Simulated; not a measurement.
# TlLa3, revPBE: a self-consistent calculation at fixed positions

Program: an electronic-structure code (development build), plane waves with its own PAW datasets. The cell is strained, with displaced atoms. It was generated, and needn't be a real material.

## Input

Lengths are in Å, energies in eV and positions fractional. Keys for the starting density, mixing and convergence are left out.

```yaml
crystal:
  lattice:
    - [4.983805, 0.185628, -0.025961]
    - [0.185628, 4.952525, -0.054227]
    - [-0.025961, -0.054227, 5.021661]
  atoms:
    - { symbol: Tl, position: [0.012416, 0.997871, 0.986057] }
    - { symbol: La, position: [0.997121, 0.515641, 0.514887] }
    - { symbol: La, position: [0.54756, 0.021015, 0.530962] }
    - { symbol: La, position: [0.4932, 0.534296, 0.996998] }
kpoints:
  mp_grid: { grid: [4, 4, 4], shift: [0.0, 0.5, 0.0] }
magnetization:
  spin_polarized: false
scf:
  occupations: { method: fermi_dirac }
  lower_state_search: "off"
hamiltonian:
  pseudopotentials: { kind: paw }
  xc: revpbe
basis:
  ecutwfc: 420
```

## Result

- Free energy: -30226.2829 eV per cell, -7556.5707 eV per atom (its zero depends on the PAW datasets)
- Energy extrapolated to zero smearing: -30226.2028 eV per cell
- Valence electrons: 46
- k-points at the start of the run: 32
- Spin: not polarised

Electrons near each atom are the smooth valence density's integral over a sphere (radii in Å: Tl 1.40, La 1.40). The spheres may overlap, only waves up to 11 Å⁻¹ are summed, and the values aren't ionic charges.

| Atom | Electrons |
|---|---|
| Tl 1 | 11.42 |
| La 2 | 8.35 |
| La 3 | 8.36 |
| La 4 | 8.34 |

Long-wave Fourier components of the smooth valence density, as its integral over the cell times exp(-iG·r), in electrons:

| h k l | d, Å | Re | Im |
|---|---|---|---|
| 0 0 1 | 5.021 | 2.96 | 3.18 |
| 1 0 0 | 4.973 | 3.13 | 1.20 |
| 0 1 0 | 4.941 | 2.97 | 1.48 |
| 1 1 0 | 3.643 | 3.45 | 1.18 |
| 0 1 -1 | 3.560 | 3.20 | 0.23 |
| 1 0 -1 | 3.550 | 2.99 | -2.58 |
| 1 0 1 | 3.517 | 2.49 | -2.27 |
| 0 1 1 | 3.485 | 3.30 | 2.40 |
| 1 -1 0 | 3.382 | 2.98 | 0.73 |
| 1 1 -1 | 2.981 | 18.4 | -2.65 |
| 1 1 1 | 2.918 | 17.2 | -3.27 |
| 1 -1 1 | 2.816 | 16.5 | -0.21 |
| 1 -1 -1 | 2.794 | 16.4 | 0.51 |
| 0 0 2 | 2.510 | 13.5 | -0.54 |

This state isn't known to be the ground state.
